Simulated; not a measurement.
# ZrH2B3As3, r2SCAN: a self-consistent calculation at fixed positions

Program: an electronic-structure code (development build), plane waves with its own PAW datasets. The cell is a stack of two films. It was generated, and needn't be a real material.

## Input

Lengths are in Å, energies in eV and positions fractional. Keys for the starting density, mixing and convergence are left out.

```yaml
crystal:
  lattice:
    - [3.389449, -0.020912, 0.064644]
    - [-0.209342, 3.417513, 0.065701]
    - [0.195746, 0.210488, 10.069306]
  atoms:
    - { symbol: Zr, position: [0.19514, 0.872013, 0.180109] }
    - { symbol: H, position: [0.665168, 0.848002, 0.083762] }
    - { symbol: H, position: [0.173509, 0.334185, 0.06875] }
    - { symbol: B, position: [0.06465, 0.048506, 0.436936] }
    - { symbol: B, position: [0.506284, 0.497532, 0.684453] }
    - { symbol: B, position: [0.051053, 0.027044, 0.925087] }
    - { symbol: As, position: [0.072552, 0.477511, 0.315682] }
    - { symbol: As, position: [0.562505, 0.979538, 0.549865] }
    - { symbol: As, position: [0.035207, 0.453328, 0.810218] }
kpoints:
  mp_grid: { grid: [5, 5, 2], shift: [0.5, 0.0, 0.5] }
magnetization:
  spin_polarized: false
scf:
  occupations: { method: fermi_dirac }
  lower_state_search: "off"
hamiltonian:
  pseudopotentials: { kind: paw }
  xc: r2scan
basis:
  ecutwfc: 500
```

## Result

- Free energy: -19281.9844 eV per cell, -2142.4427 eV per atom (its zero depends on the PAW datasets)
- Energy extrapolated to zero smearing: -19281.9577 eV per cell
- Valence electrons: 68
- k-points at the start of the run: 25
- Spin: not polarised

Electrons near each atom are the smooth valence density's integral over a sphere (radii in Å: Zr 1.40, H 0.66, B 1.15, As 1.40). The spheres may overlap, only waves up to 11 Å⁻¹ are summed, and the values aren't ionic charges.

| Atom | Electrons |
|---|---|
| Zr 1 | 11.17 |
| H 2 | 0.68 |
| H 3 | 0.65 |
| B 4 | 3.16 |
| B 5 | 2.82 |
| B 6 | 2.69 |
| As 7 | 15.64 |
| As 8 | 14.48 |
| As 9 | 14.62 |

Long-wave Fourier components of the smooth valence density, as its integral over the cell times exp(-iG·r), in electrons:

| h k l | d, Å | Re | Im |
|---|---|---|---|
| 0 0 1 | 10.057 | -8.85 | -3.65 |
| 0 0 2 | 5.029 | -11.0 | 3.96 |
| 0 1 0 | 3.414 | -4.25 | 0.90 |
| 1 0 0 | 3.380 | 14.1 | -10.7 |
| 0 0 3 | 3.352 | -11.0 | 7.40 |
| 0 1 1 | 3.274 | -1.64 | -1.52 |
| 1 0 1 | 3.244 | 1.67 | -10.9 |
| 0 1 -1 | 3.193 | -12.2 | 2.19 |
| 1 0 -1 | 3.165 | 19.5 | 0.07 |
| 0 1 2 | 2.881 | 28.6 | -18.7 |
| 1 0 2 | 2.860 | -15.6 | 29.8 |
| 0 1 -2 | 2.772 | 13.8 | 20.0 |
| 1 0 -2 | 2.753 | -22.1 | -9.15 |
| 0 0 4 | 2.514 | 1.07 | -19.8 |

This state isn't known to be the ground state.
